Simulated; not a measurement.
# PtSe2, r2SCAN: a self-consistent calculation at fixed positions

Program: an electronic-structure code (development build), plane waves with its own PAW datasets. The cell is a known structure type with other elements put in, then strained and with its atoms displaced. It was generated, and needn't be a real material.

## Input

Lengths are in Å, energies in eV and positions fractional. Keys for the starting density, mixing and convergence are left out.

```yaml
crystal:
  lattice:
    - [1.895273, 3.186541, -0.048002]
    - [-1.82346, 3.14508, -0.079162]
    - [0.044312, -0.104409, 5.399871]
  atoms:
    - { symbol: Pt, position: [0.006738, 0.980723, 0.003472] }
    - { symbol: Se, position: [0.341924, 0.340654, 0.223251] }
    - { symbol: Se, position: [0.671282, 0.669673, 0.76097] }
kpoints:
  mp_grid: { grid: [6, 6, 4], shift: [0.5, 0.0, 0.0] }
magnetization:
  spin_polarized: false
scf:
  occupations: { method: fermi_dirac }
  lower_state_search: "off"
hamiltonian:
  pseudopotentials: { kind: paw }
  xc: r2scan
basis:
  ecutwfc: 500
```

## Result

- Free energy: -23494.1672 eV per cell, -7831.3891 eV per atom (its zero depends on the PAW datasets)
- Energy extrapolated to zero smearing: -23494.1627 eV per cell
- Valence electrons: 50
- k-points at the start of the run: 72
- Spin: not polarised

Electrons near each atom are the smooth valence density's integral over a sphere (radii in Å: Pt 1.40, Se 1.40). The spheres may overlap, only waves up to 11 Å⁻¹ are summed, and the values aren't ionic charges.

| Atom | Electrons |
|---|---|
| Pt 1 | 17.31 |
| Se 2 | 15.26 |
| Se 3 | 15.16 |

Long-wave Fourier components of the smooth valence density, as its integral over the cell times exp(-iG·r), in electrons:

| h k l | d, Å | Re | Im |
|---|---|---|---|
| 0 0 1 | 5.396 | 18.4 | -0.16 |
| 1 0 0 | 3.238 | -0.04 | -0.01 |
| 0 1 0 | 3.174 | -0.20 | 1.74 |
| 1 1 0 | 3.163 | 0.65 | 1.68 |
| 1 0 -1 | 2.783 | 26.4 | -1.68 |
| 0 1 -1 | 2.778 | 26.2 | 0.12 |
| 1 1 -1 | 2.777 | -9.05 | 3.38 |
| 1 0 1 | 2.770 | -8.84 | -0.79 |
| 0 0 2 | 2.698 | -9.72 | -2.35 |
| 0 1 1 | 2.695 | -8.78 | 0.67 |
| 1 1 1 | 2.683 | 26.1 | 0.15 |
| 1 1 -2 | 2.094 | 11.0 | 0.13 |
| 0 1 -2 | 2.092 | 18.0 | -0.31 |
| 1 0 -2 | 2.078 | 17.9 | -1.55 |

This state isn't known to be the ground state.
